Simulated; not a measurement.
# Fe3Ga, PBE0: a self-consistent calculation at fixed positions

Program: an electronic-structure code (development build), plane waves with its own PAW datasets. The cell matches entry 1525230 of the Crystallography Open Database, at 0.982 times its volume per atom.

## Input

Lengths are in Å, energies in eV and positions fractional. Keys for the starting density, mixing and convergence are left out.

```yaml
crystal:
  lattice:
    - [3.679048, 0.0, 0.0]
    - [0.0, 3.679048, 0.0]
    - [0.0, 0.0, 3.679048]
  atoms:
    - { symbol: Fe, position: [0.0, 0.5, 0.5], spin: 4.0 }
    - { symbol: Fe, position: [0.5, 0.0, 0.5], spin: 4.0 }
    - { symbol: Fe, position: [0.5, 0.5, 0.0], spin: 4.0 }
    - { symbol: Ga, position: [0.0, 0.0, 0.0] }
kpoints:
  mp_grid: { grid: [5, 5, 5], shift: [0, 0, 0] }
magnetization:
  spin_polarized: true
scf:
  occupations: { method: fermi_dirac }
hamiltonian:
  pseudopotentials: { kind: paw }
  xc: pbe0
basis:
  ecutwfc: 420
```

## Result

- Free energy: -17221.5974 eV per cell, -4305.3993 eV per atom (its zero depends on the PAW datasets)
- Energy extrapolated to zero smearing: -17221.5902 eV per cell
- Valence electrons: 61
- k-points at the start of the run: 10
- Spin: collinear
- Total spin moment of the cell: about 8.0 μB

Electrons near each atom are the smooth valence density's integral over a sphere (radii in Å: Fe 1.40, Ga 1.40). The spheres may overlap, only waves up to 11 Å⁻¹ are summed, and the values aren't ionic charges. The spin moments are the program's own, from other spheres that don't overlap.

| Atom | Electrons | Spin moment, μB |
|---|---|---|
| Fe 1 | 15.80 | 2.93 |
| Fe 2 | 15.80 | 2.93 |
| Fe 3 | 15.80 | 2.93 |
| Ga 4 | 12.52 | -0.22 |

Long-wave Fourier components of the smooth valence density, as its integral over the cell times exp(-iG·r), in electrons:

| h k l | d, Å | Re | Im |
|---|---|---|---|
| 0 0 1 | 3.679 | -2.64 | 0.00 |
| 0 1 0 | 3.679 | -2.64 | 0.00 |
| 1 0 0 | 3.679 | -2.64 | 0.00 |
| 0 1 1 | 2.602 | -2.00 | 0.00 |
| 0 1 -1 | 2.602 | -2.03 | 0.00 |
| 1 0 1 | 2.602 | -2.03 | 0.00 |
| 1 0 -1 | 2.602 | -2.00 | 0.00 |
| 1 1 0 | 2.602 | -2.00 | 0.00 |
| 1 -1 0 | 2.602 | -2.03 | 0.00 |
| 1 1 1 | 2.124 | 33.8 | 0.00 |
| 1 1 -1 | 2.124 | 33.8 | 0.00 |
| 1 -1 1 | 2.124 | 33.8 | 0.00 |
| 1 -1 -1 | 2.124 | 33.8 | 0.00 |
| 0 0 2 | 1.839 | 29.5 | 0.00 |

This state isn't known to be the ground state.
